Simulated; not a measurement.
# C2Cl6F6Si2, r2SCAN: a self-consistent calculation at fixed positions

Program: an electronic-structure code (development build), plane waves with its own PAW datasets. The cell matches entry 7221523 of the Crystallography Open Database, at 1.048 times its volume per atom.

## Input

Lengths are in Å, energies in eV and positions fractional. Keys for the starting density, mixing and convergence are left out.

```yaml
crystal:
  lattice:
    - [5.91457, 4.766095, 0.0]
    - [5.91457, -4.766095, 0.0]
    - [0.300198, 0.0, -6.318878]
  atoms:
    - { symbol: C, position: [0.3542, 0.3542, 0.2408] }
    - { symbol: C, position: [0.6458, 0.6458, 0.7592] }
    - { symbol: Cl, position: [0.3005, 0.9488, 0.19383] }
    - { symbol: Cl, position: [0.0512, 0.6995, 0.80617] }
    - { symbol: Cl, position: [0.6995, 0.0512, 0.80617] }
    - { symbol: Cl, position: [0.9488, 0.3005, 0.19383] }
    - { symbol: F, position: [0.37036, 0.37036, 0.0265] }
    - { symbol: F, position: [0.62964, 0.62964, 0.9735] }
    - { symbol: Cl, position: [0.17275, 0.17275, 0.6389] }
    - { symbol: Cl, position: [0.82725, 0.82725, 0.3611] }
    - { symbol: Si, position: [0.19175, 0.19175, 0.31805] }
    - { symbol: Si, position: [0.80825, 0.80825, 0.68195] }
    - { symbol: F, position: [0.52016, 0.29056, 0.3157] }
    - { symbol: F, position: [0.70944, 0.47984, 0.6843] }
    - { symbol: F, position: [0.47984, 0.70944, 0.6843] }
    - { symbol: F, position: [0.29056, 0.52016, 0.3157] }
kpoints:
  mp_grid: { grid: [3, 3, 3], shift: [0.5, 0.5, 0.0] }
magnetization:
  spin_polarized: false
scf:
  occupations: { method: fermi_dirac }
  lower_state_search: "off"
hamiltonian:
  pseudopotentials: { kind: paw }
  xc: r2scan
basis:
  ecutwfc: 500
```

## Result

- Free energy: -13148.5835 eV per cell, -821.7865 eV per atom (its zero depends on the PAW datasets)
- Energy extrapolated to zero smearing: -13148.5835 eV per cell
- Valence electrons: 100
- k-points at the start of the run: 10
- Spin: not polarised

Electrons near each atom are the smooth valence density's integral over a sphere (radii in Å: C 1.06, Cl 1.28, F 0.96, Si 1.40). The spheres may overlap, only waves up to 11 Å⁻¹ are summed, and the values aren't ionic charges.

| Atom | Electrons |
|---|---|
| C 1 | 5.47 |
| C 2 | 5.47 |
| Cl 3 | 6.30 |
| Cl 4 | 6.30 |
| Cl 5 | 6.30 |
| Cl 6 | 6.30 |
| F 7 | 6.86 |
| F 8 | 6.86 |
| Cl 9 | 6.30 |
| Cl 10 | 6.30 |
| Si 11 | 4.38 |
| Si 12 | 4.38 |
| F 13 | 6.87 |
| F 14 | 6.87 |
| F 15 | 6.87 |
| F 16 | 6.87 |

Long-wave Fourier components of the smooth valence density, as the integral over the cell of the density times exp(-iG·r), in electrons:

| h k l | d, Å | Re | Im |
|---|---|---|---|
| 1 0 0 | 7.419 | -14.2 | 0.00 |
| 0 1 0 | 7.419 | -14.2 | 0.00 |
| 0 0 1 | 6.319 | 0.98 | 0.00 |
| 1 1 0 | 5.908 | -3.19 | 0.00 |
| 0 1 1 | 4.883 | -22.9 | 0.00 |
| 1 0 1 | 4.883 | -22.9 | 0.00 |
| 1 -1 0 | 4.766 | 24.0 | 0.00 |
| 0 1 -1 | 4.741 | 14.8 | 0.00 |
| 1 0 -1 | 4.741 | 14.8 | 0.00 |
| 1 1 1 | 4.421 | 13.9 | 0.00 |
| 1 1 -1 | 4.217 | -13.4 | 0.00 |
| 2 0 0 | 3.709 | -8.20 | 0.00 |
| 0 2 0 | 3.709 | -8.20 | 0.00 |
| 2 1 0 | 3.640 | 0.54 | 0.00 |

This state isn't known to be the ground state.
